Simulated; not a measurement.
# Co10Y2, r2SCAN: a self-consistent calculation at fixed positions

Program: an electronic-structure code (development build), plane waves with its own PAW datasets. The cell is a slab in vacuum. It was generated, and needn't be a real material.

## Input

Lengths are in Å, energies in eV and positions fractional. Keys for the starting density, mixing and convergence are left out.

```yaml
crystal:
  lattice:
    - [4.988035, 0.0, 0.0]
    - [0.000597, -4.050503, 0.0]
    - [0.0, 0.0, 19.790764]
  atoms:
    - { symbol: Co, position: [0.081396, 0.008576, 0.109893] }
    - { symbol: Co, position: [0.582625, 0.00243, 0.328079] }
    - { symbol: Co, position: [0.59131, 0.005069, 0.036446] }
    - { symbol: Co, position: [0.083039, 0.001159, 0.257328] }
    - { symbol: Co, position: [0.088249, 0.506384, 0.182534] }
    - { symbol: Co, position: [0.586403, 0.49094, 0.4011] }
    - { symbol: Co, position: [0.32483, 0.491458, 0.072775] }
    - { symbol: Co, position: [0.838875, 0.495999, 0.292887] }
    - { symbol: Co, position: [0.829152, 0.505891, 0.07372] }
    - { symbol: Co, position: [0.334408, 0.500021, 0.290731] }
    - { symbol: "Y", position: [0.582892, 0.993452, 0.181682] }
    - { symbol: "Y", position: [0.093296, 0.989371, 0.400861] }
kpoints:
  mp_grid: { grid: [4, 5, 1], shift: [0.5, 0.0, 0.0] }
magnetization:
  spin_polarized: false
scf:
  occupations: { method: gaussian, width: 0.0129 }
  lower_state_search: "off"
hamiltonian:
  pseudopotentials: { kind: paw }
  xc: r2scan
basis:
  ecutwfc: 500
```

## Result

- Free energy: -59023.8831 eV per cell, -4918.6569 eV per atom (its zero depends on the PAW datasets)
- Energy extrapolated to zero smearing: -59023.8815 eV per cell
- Valence electrons: 192
- k-points at the start of the run: 10
- Spin: not polarised

Electrons near each atom are the smooth valence density's integral over a sphere (radii in Å: Co 1.39, Y 1.40). The spheres may overlap, only waves up to 11 Å⁻¹ are summed, and the values aren't ionic charges.

| Atom | Electrons |
|---|---|
| Co 1 | 16.69 |
| Co 2 | 16.78 |
| Co 3 | 16.35 |
| Co 4 | 16.80 |
| Co 5 | 16.84 |
| Co 6 | 16.46 |
| Co 7 | 16.64 |
| Co 8 | 16.83 |
| Co 9 | 16.67 |
| Co 10 | 16.84 |
| Y 11 | 8.85 |
| Y 12 | 8.77 |

Long-wave Fourier components of the smooth valence density, as its integral over the cell times exp(-iG·r), in electrons:

| h k l | d, Å | Re | Im |
|---|---|---|---|
| 0 0 1 | 19.791 | 31.2 | -135 |
| 0 0 2 | 9.895 | -25.3 | -12.7 |
| 0 0 3 | 6.597 | 34.6 | -32.1 |
| 1 0 0 | 4.988 | 0.76 | -0.20 |
| 0 0 4 | 4.948 | -10.5 | -52.7 |
| 1 0 1 | 4.837 | 5.58 | -14.9 |
| 1 0 -1 | 4.837 | 16.9 | 3.48 |
| 1 0 2 | 4.454 | -35.8 | -14.0 |
| 1 0 -2 | 4.454 | -5.02 | 40.0 |
| 0 1 0 | 4.051 | -14.7 | -1.64 |
| 1 0 3 | 3.979 | -22.5 | 35.5 |
| 1 0 -3 | 3.979 | -42.9 | 4.43 |
| 0 1 1 | 3.968 | 1.68 | 11.5 |
| 0 1 -1 | 3.968 | 3.19 | -12.3 |

This state isn't known to be the ground state.
